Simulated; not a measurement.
# SmCu, PBE: a self-consistent calculation at fixed positions

Program: an electronic-structure code (development build), plane waves with its own PAW datasets. The cell is a known structure type with other elements put in, at an estimated volume. It was generated, and needn't be a real material.

## Input

Lengths are in Å, energies in eV and positions fractional. Keys for the starting density, mixing and convergence are left out.

```yaml
crystal:
  lattice:
    - [0.0, 2.921849, 2.921849]
    - [2.921849, 0.0, 2.921849]
    - [2.921849, 2.921849, 0.0]
  atoms:
    - { symbol: Sm, position: [0.0, 0.0, 0.0] }
    - { symbol: Cu, position: [0.5, 0.5, 0.5] }
kpoints:
  mp_grid: { grid: [5, 5, 5], shift: [0.0, 0.0, 0.0] }
magnetization:
  spin_polarized: false
scf:
  occupations: { method: fermi_dirac }
  lower_state_search: "off"
hamiltonian:
  pseudopotentials: { kind: paw }
  xc: pbe
basis:
  ecutwfc: 420
```

## Result

- Free energy: -14865.1093 eV per cell, -7432.5547 eV per atom (its zero depends on the PAW datasets)
- Energy extrapolated to zero smearing: -14864.6873 eV per cell
- Valence electrons: 35
- k-points at the start of the run: 10
- Spin: not polarised

Electrons near each atom are the smooth valence density's integral over a sphere (radii in Å: Sm 1.40, Cu 1.40). The spheres may overlap, only waves up to 11 Å⁻¹ are summed, and the values aren't ionic charges.

| Atom | Electrons |
|---|---|
| Sm 1 | 13.73 |
| Cu 2 | 18.49 |

Long-wave Fourier components of the smooth valence density, as its integral over the cell times exp(-iG·r), in electrons:

| h k l | d, Å | Re | Im |
|---|---|---|---|
| 0 0 1 | 3.374 | -5.69 | 0.00 |
| 0 1 0 | 3.374 | -5.69 | 0.00 |
| 1 0 0 | 3.374 | -5.69 | 0.00 |
| 1 1 1 | 3.374 | -5.69 | 0.00 |
| 0 1 1 | 2.922 | 22.8 | 0.00 |
| 1 0 1 | 2.922 | 22.8 | 0.00 |
| 1 1 0 | 2.922 | 22.8 | 0.00 |
| 0 1 -1 | 2.066 | 17.1 | 0.00 |
| 1 0 -1 | 2.066 | 17.1 | 0.00 |
| 1 1 2 | 2.066 | 17.1 | 0.00 |
| 1 -1 0 | 2.066 | 17.1 | 0.00 |
| 1 2 1 | 2.066 | 17.1 | 0.00 |
| 2 1 1 | 2.066 | 17.1 | 0.00 |
| 0 1 2 | 1.762 | -6.14 | 0.00 |

This state isn't known to be the ground state.
